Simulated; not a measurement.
# Ru3Zr3Si3, PBE: a self-consistent calculation at fixed positions

Program: an electronic-structure code (development build), plane waves with its own PAW datasets. The cell is strained, with displaced atoms. It was generated, and needn't be a real material.

## Input

Lengths are in Å, energies in eV and positions fractional. Keys for the starting density, mixing and convergence are left out.

```yaml
crystal:
  lattice:
    - [3.290807, 6.001425, 0.188083]
    - [-3.546513, 6.149056, 0.307506]
    - [-0.065604, 0.157183, 3.737334]
  atoms:
    - { symbol: Ru, position: [0.254511, 0.739527, 0.965682] }
    - { symbol: Ru, position: [0.737971, 0.027629, 0.983641] }
    - { symbol: Ru, position: [0.994457, 0.253849, 0.996651] }
    - { symbol: Zr, position: [0.566578, 0.403097, 0.529927] }
    - { symbol: Zr, position: [0.430195, 0.015806, 0.458974] }
    - { symbol: Zr, position: [0.001715, 0.576425, 0.518573] }
    - { symbol: Si, position: [0.011798, 0.993537, 0.493144] }
    - { symbol: Si, position: [0.318612, 0.310435, 0.053513] }
    - { symbol: Si, position: [0.637435, 0.701532, 0.016396] }
kpoints:
  mp_grid: { grid: [3, 3, 5], shift: [0.5, 0.5, 0.0] }
magnetization:
  spin_polarized: false
scf:
  occupations: { method: fermi_dirac }
  lower_state_search: "off"
hamiltonian:
  pseudopotentials: { kind: paw }
  xc: pbe
basis:
  ecutwfc: 420
```

## Result

- Free energy: -32100.7849 eV per cell, -3566.7539 eV per atom (its zero depends on the PAW datasets)
- Energy extrapolated to zero smearing: -32100.6851 eV per cell
- Valence electrons: 96
- k-points at the start of the run: 23
- Spin: not polarised

Electrons near each atom are the smooth valence density's integral over a sphere (radii in Å: Ru 1.40, Zr 1.40, Si 1.40). The spheres may overlap, only waves up to 11 Å⁻¹ are summed, and the values aren't ionic charges.

| Atom | Electrons |
|---|---|
| Ru 1 | 15.16 |
| Ru 2 | 15.25 |
| Ru 3 | 15.14 |
| Zr 4 | 10.00 |
| Zr 5 | 10.30 |
| Zr 6 | 9.99 |
| Si 7 | 3.68 |
| Si 8 | 3.98 |
| Si 9 | 3.55 |

Long-wave Fourier components of the smooth valence density, as its integral over the cell times exp(-iG·r), in electrons:

| h k l | d, Å | Re | Im |
|---|---|---|---|
| 1 1 0 | 6.056 | 6.53 | 3.23 |
| 0 1 0 | 6.055 | 6.53 | -4.34 |
| 1 0 0 | 5.849 | 4.22 | -0.52 |
| 0 0 1 | 3.726 | 14.0 | 3.35 |
| 1 2 0 | 3.539 | -12.3 | 9.55 |
| 2 1 0 | 3.415 | -13.5 | -11.2 |
| 1 -1 0 | 3.415 | -18.1 | 10.3 |
| 1 1 1 | 3.296 | 11.9 | 2.81 |
| 0 1 1 | 3.277 | 9.69 | -3.02 |
| 1 0 1 | 3.159 | 11.1 | 2.03 |
| 1 0 -1 | 3.126 | 11.7 | -0.77 |
| 0 1 -1 | 3.079 | 13.1 | 1.44 |
| 1 1 -1 | 3.064 | 15.0 | -6.41 |
| 2 2 0 | 3.028 | 4.45 | 3.30 |

This state isn't known to be the ground state.
